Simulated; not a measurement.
# HoClAg4Bi2, a composed functional: a self-consistent calculation at fixed positions

Program: an electronic-structure code (development build), plane waves with its own PAW datasets. The cell is a known structure type with other elements put in, then strained and with its atoms displaced. It was generated, and needn't be a real material.

## Input

Lengths are in Å, energies in eV and positions fractional. Keys for the starting density, mixing and convergence are left out.

```yaml
crystal:
  lattice:
    - [4.222078, 0.005987, 0.018513]
    - [0.005987, 4.210085, 0.003761]
    - [0.042733, 0.008682, 9.703607]
  atoms:
    - { symbol: Ho, position: [0.00636, 0.0028, 0.001413] }
    - { symbol: Cl, position: [0.997789, 0.008207, 0.501407] }
    - { symbol: Ag, position: [0.507649, 0.984987, 0.851501] }
    - { symbol: Ag, position: [0.012693, 0.494062, 0.847518] }
    - { symbol: Ag, position: [0.497953, 0.998254, 0.155793] }
    - { symbol: Ag, position: [0.995069, 0.496677, 0.149664] }
    - { symbol: Bi, position: [0.50283, 0.493942, 0.71677] }
    - { symbol: Bi, position: [0.504965, 0.497867, 0.285231] }
kpoints:
  mp_grid: { grid: [4, 4, 2], shift: [0.5, 0.5, 0.0] }
magnetization:
  spin_polarized: false
scf:
  occupations: { method: gaussian, width: 0.0273 }
  lower_state_search: standard
hamiltonian:
  pseudopotentials: { kind: paw }
  xc: { exchange: r2scan, correlation: pbe }
basis:
  ecutwfc: 500
```

## Result

- Free energy: -67634.3566 eV per cell, -8454.2946 eV per atom (its zero depends on the PAW datasets)
- Energy extrapolated to zero smearing: -67634.3491 eV per cell
- Valence electrons: 134
- k-points at the start of the run: 16
- Spin: not polarised

Electrons near each atom are the smooth valence density's integral over a sphere (radii in Å: Ho 1.40, Cl 1.28, Ag 1.40, Bi 1.40). The spheres may overlap, only waves up to 11 Å⁻¹ are summed, and the values aren't ionic charges.

| Atom | Electrons |
|---|---|
| Ho 1 | 19.63 |
| Cl 2 | 6.16 |
| Ag 3 | 18.65 |
| Ag 4 | 18.66 |
| Ag 5 | 18.67 |
| Ag 6 | 18.65 |
| Bi 7 | 13.21 |
| Bi 8 | 13.21 |

Long-wave Fourier components of the smooth valence density, as its integral over the cell times exp(-iG·r), in electrons:

| h k l | d, Å | Re | Im |
|---|---|---|---|
| 0 0 1 | 9.703 | 49.3 | -0.37 |
| 0 0 2 | 4.852 | -18.7 | 0.16 |
| 1 0 0 | 4.222 | 0.38 | -0.28 |
| 0 1 0 | 4.210 | 0.37 | -0.37 |
| 1 0 1 | 3.884 | 16.0 | -0.49 |
| 0 1 1 | 3.865 | 14.4 | -0.21 |
| 0 1 -1 | 3.860 | 15.4 | 1.19 |
| 1 0 -1 | 3.859 | 14.5 | -1.28 |
| 0 0 3 | 3.234 | -30.3 | 0.61 |
| 1 0 2 | 3.199 | 34.2 | -1.86 |
| 0 1 2 | 3.183 | 31.9 | -0.22 |
| 0 1 -2 | 3.177 | 33.7 | -0.20 |
| 1 0 -2 | 3.171 | 32.8 | 0.31 |
| 1 1 0 | 2.985 | -17.5 | -1.89 |

This state isn't known to be the ground state.
